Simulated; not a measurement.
# Se4CrNb2, PBEsol +U: a self-consistent calculation at fixed positions

Program: an electronic-structure code (development build), plane waves with its own PAW datasets. The cell is a crystal's, with a point defect. It was generated, and needn't be a real material.

## Input

Lengths are in Å, energies in eV and positions fractional. Keys for the starting density, mixing and convergence are left out.

```yaml
crystal:
  lattice:
    - [0.038737, 3.577265, 0.003078]
    - [4.009357, -1.739548, 5.396468]
    - [2.980299, 0.028978, -5.324112]
  atoms:
    - { symbol: Se, position: [0.6595, 0.241794, 0.973861], spin: 0.0 }
    - { symbol: Cr, position: [0.278524, 0.72646, 0.031483], spin: 3.0 }
    - { symbol: Se, position: [0.974075, 0.001944, 0.980313], spin: 0.0 }
    - { symbol: Se, position: [0.984256, 0.825366, 0.551196], spin: 0.0 }
    - { symbol: Se, position: [0.107403, 0.223299, 0.431223], spin: 0.0 }
    - { symbol: Nb, position: [0.294063, 0.532597, 0.318473], spin: 1.0 }
    - { symbol: Nb, position: [0.682027, 0.47473, 0.711624], spin: 1.0 }
kpoints:
  mp_grid: { grid: [5, 3, 3], shift: [0.0, 0.0, 0.0] }
magnetization:
  spin_polarized: true
scf:
  occupations: { method: tetrahedron }
hamiltonian:
  pseudopotentials: { kind: paw }
  xc: pbesol
  hubbard:
    projectors: all-electron-ortho-atomic
    sites:
      - { species: Cr, l: d, u_eff: 1.23 }
      - { species: Nb, l: d, u_eff: 1.87 }
    double_counting: amf
total_charge: -1
basis:
  ecutwfc: 420
```

## Result

- Free energy: -34020.9692 eV per cell, -4860.1385 eV per atom (its zero depends on the PAW datasets)
- Valence electrons: 105
- k-points at the start of the run: 23
- Spin: collinear
- Total spin moment of the cell: about 2.9 μB

Electrons near each atom are the smooth valence density's integral over a sphere (radii in Å: Se 1.40, Cr 1.40, Nb 1.40). The spheres may overlap, only waves up to 11 Å⁻¹ are summed, and the values aren't ionic charges. The spin moments are the program's own, from other spheres that don't overlap.

| Atom | Electrons | Spin moment, μB |
|---|---|---|
| Se 1 | 15.39 | 0.01 |
| Cr 2 | 13.34 | 2.79 |
| Se 3 | 15.50 | -0.05 |
| Se 4 | 15.26 | 0.01 |
| Se 5 | 15.43 | 0.04 |
| Nb 6 | 11.58 | -0.04 |
| Nb 7 | 11.49 | -0.19 |

Long-wave Fourier components of the smooth valence density, as its integral over the cell times exp(-iG·r), in electrons:

| h k l | d, Å | Re | Im |
|---|---|---|---|
| 0 1 0 | 6.151 | 0.63 | -3.00 |
| 0 0 1 | 5.572 | 6.77 | 0.86 |
| 0 1 -1 | 5.355 | 12.8 | -4.36 |
| 0 1 1 | 3.484 | 7.31 | 0.62 |
| 1 0 0 | 3.453 | 19.0 | -4.88 |
| 1 -1 0 | 3.416 | 9.41 | -2.21 |
| 0 2 -1 | 3.326 | 12.3 | -13.6 |
| 1 -1 1 | 3.096 | -1.27 | 1.59 |
| 0 2 0 | 3.076 | -13.0 | 0.50 |
| 1 0 -1 | 3.074 | 5.57 | 8.82 |
| 0 1 -2 | 3.047 | 5.79 | -0.73 |
| 1 0 1 | 2.814 | -30.2 | 7.30 |
| 0 0 2 | 2.786 | 33.7 | 6.00 |
| 1 -1 -1 | 2.758 | -37.9 | -0.81 |

This state isn't known to be the ground state.
